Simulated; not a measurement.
# CsFe2Sb2, a composed functional: a self-consistent calculation at fixed positions

Program: an electronic-structure code (development build), plane waves with its own PAW datasets. The cell is strained, with displaced atoms. It was generated, and needn't be a real material.

## Input

Lengths are in Å, energies in eV and positions fractional. Keys for the starting density, mixing and convergence are left out.

```yaml
crystal:
  lattice:
    - [0.015674, 3.9869, -0.049073]
    - [3.972535, 0.015674, 0.079324]
    - [1.849635, 2.090661, -7.355839]
  atoms:
    - { symbol: Cs, position: [0.983196, 0.017287, 0.001448], spin: 0.0 }
    - { symbol: Fe, position: [0.740871, 0.236481, 0.48925], spin: 4.0 }
    - { symbol: Fe, position: [0.232398, 0.710979, 0.527146], spin: -4.0 }
    - { symbol: Sb, position: [0.360293, 0.383873, 0.264792], spin: 0.0 }
    - { symbol: Sb, position: [0.624523, 0.613754, 0.742491], spin: 0.0 }
kpoints:
  mp_grid: { grid: [3, 3, 1], shift: [0, 0, 0] }
magnetization:
  spin_polarized: true
scf:
  occupations: { method: fermi_dirac }
hamiltonian:
  pseudopotentials: { kind: paw }
  xc:
    exchange: hjs_pbesol
    correlation: pbesol
    exx: { coeff: 0.294, omega: 0.17 }
basis:
  ecutwfc: 420
```

## Result

The hybrid ran on the mesh above. Its free energy and density were then corrected to a 5×5×3 mesh, by adding the change that a PBEsol run showed between the two meshes.

- Free energy: -27408.8149 eV per cell, -5481.7630 eV per atom (its zero depends on the PAW datasets)
- Valence electrons: 71
- k-points at the start of the run: 5
- Spin: collinear
- Total spin moment of the cell: about -0.4 μB

Electrons near each atom are the smooth valence density's integral over a sphere (radii in Å: Cs 1.40, Fe 1.40, Sb 1.40). The spheres may overlap, only waves up to 11 Å⁻¹ are summed, and the values aren't ionic charges. The spin moments are the program's own, from other spheres that don't overlap.

| Atom | Electrons | Spin moment, μB |
|---|---|---|
| Cs 1 | 6.77 | -0.01 |
| Fe 2 | 15.37 | 3.29 |
| Fe 3 | 15.41 | -3.33 |
| Sb 4 | 13.34 | -0.02 |
| Sb 5 | 13.39 | -0.06 |

Long-wave Fourier components of the smooth valence density, as its integral over the cell times exp(-iG·r), in electrons:

| h k l | d, Å | Re | Im |
|---|---|---|---|
| 0 0 1 | 7.365 | -24.3 | 1.52 |
| 0 1 0 | 3.872 | -13.6 | -0.95 |
| 1 0 1 | 3.872 | -7.93 | 0.16 |
| 1 0 0 | 3.824 | -9.25 | -0.18 |
| 0 1 1 | 3.796 | -9.50 | -0.42 |
| 0 0 2 | 3.683 | 7.87 | -1.66 |
| 0 1 -1 | 3.149 | 20.9 | 1.09 |
| 1 0 2 | 3.133 | 12.6 | 0.38 |
| 1 0 -1 | 3.058 | 13.9 | 0.90 |
| 0 1 2 | 3.029 | 21.5 | -0.78 |
| 1 1 1 | 2.825 | -1.96 | -3.77 |
| 1 -1 0 | 2.801 | -2.43 | 2.98 |
| 1 -1 1 | 2.658 | 23.4 | -2.28 |
| 1 1 0 | 2.647 | 22.7 | 5.14 |

This state isn't known to be the ground state.
